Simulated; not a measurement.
# Si4Tm2, PBE +U: a self-consistent calculation at fixed positions

Program: an electronic-structure code (development build), plane waves with its own PAW datasets. The cell is a known structure type with other elements put in, at an estimated volume. It was generated, and needn't be a real material.

## Input

Lengths are in Å, energies in eV and positions fractional. Keys for the starting density, mixing and convergence are left out.

```yaml
crystal:
  lattice:
    - [1.91218607, 3.31199892, 4.23021622]
    - [-1.91218607, 3.31199892, 0.0]
    - [1.91218607, 3.31199892, -4.23021622]
  atoms:
    - { symbol: Si, position: [0.41665, 0.3334, 0.91665] }
    - { symbol: Si, position: [0.91665, 0.3334, 0.41665] }
    - { symbol: Si, position: [0.0833, 0.6667, 0.5833] }
    - { symbol: Si, position: [0.5833, 0.6667, 0.0833] }
    - { symbol: Tm, position: [0.0, 0.0, 0.0], spin: 2.0 }
    - { symbol: Tm, position: [0.5, 0.0, 0.5], spin: -2.0 }
kpoints:
  mp_grid: { grid: [4, 5, 4], shift: [0.0, 0.5, 0.0] }
magnetization:
  spin_polarized: true
scf:
  occupations: { method: cold, width: 0.245 }
hamiltonian:
  pseudopotentials: { kind: paw }
  xc: pbe
  hubbard:
    projectors: all-electron-ortho-atomic
    sites: [{ species: Tm, l: f, u_eff: 7.37 }]
basis:
  ecutwfc: 420
```

## Result

- Free energy: -28366.8806 eV per cell, -4727.8134 eV per atom (its zero depends on the PAW datasets)
- Energy extrapolated to zero smearing: -28366.8735 eV per cell
- Valence electrons: 62
- k-points at the start of the run: 42 (the crystal's symmetry wasn't imposed)
- Spin: collinear
- Total spin moment of the cell: about 0.0 μB

Electrons near each atom are the smooth valence density's integral over a sphere (radii in Å: Si 1.40, Tm 1.40). The spheres may overlap, only waves up to 11 Å⁻¹ are summed, and the values aren't ionic charges. The spin moments are the program's own, from other spheres that don't overlap.

| Atom | Electrons | Spin moment, μB |
|---|---|---|
| Si 1 | 3.90 | 0.00 |
| Si 2 | 3.90 | 0.00 |
| Si 3 | 3.90 | 0.00 |
| Si 4 | 3.90 | 0.00 |
| Tm 5 | 21.09 | 1.04 |
| Tm 6 | 21.09 | -1.04 |

Long-wave Fourier components of the smooth valence density, as its integral over the cell times exp(-iG·r), in electrons:

| h k l | d, Å | Re | Im |
|---|---|---|---|
| 1 0 -1 | 4.230 | 28.8 | 0.00 |
| 0 1 0 | 3.312 | 30.6 | 0.00 |
| 1 0 1 | 3.312 | 30.6 | 0.00 |
| 1 1 1 | 3.312 | 30.6 | 0.00 |
| 0 0 2 | 2.608 | 30.4 | 0.00 |
| 1 1 -1 | 2.608 | 30.4 | 0.00 |
| 1 -1 -1 | 2.608 | 30.4 | 0.00 |
| 2 0 0 | 2.608 | 30.4 | 0.00 |
| 0 1 2 | 2.608 | 30.4 | 0.00 |
| 2 1 0 | 2.608 | 30.4 | 0.00 |
| 2 0 -2 | 2.115 | 25.2 | 0.00 |
| 1 -1 1 | 1.912 | 22.1 | 0.00 |
| 1 2 1 | 1.912 | 22.1 | 0.00 |
| 2 1 2 | 1.912 | 22.1 | 0.00 |

This state isn't known to be the ground state. An open f shell has many self-consistent states, and a run often ends in a higher one.
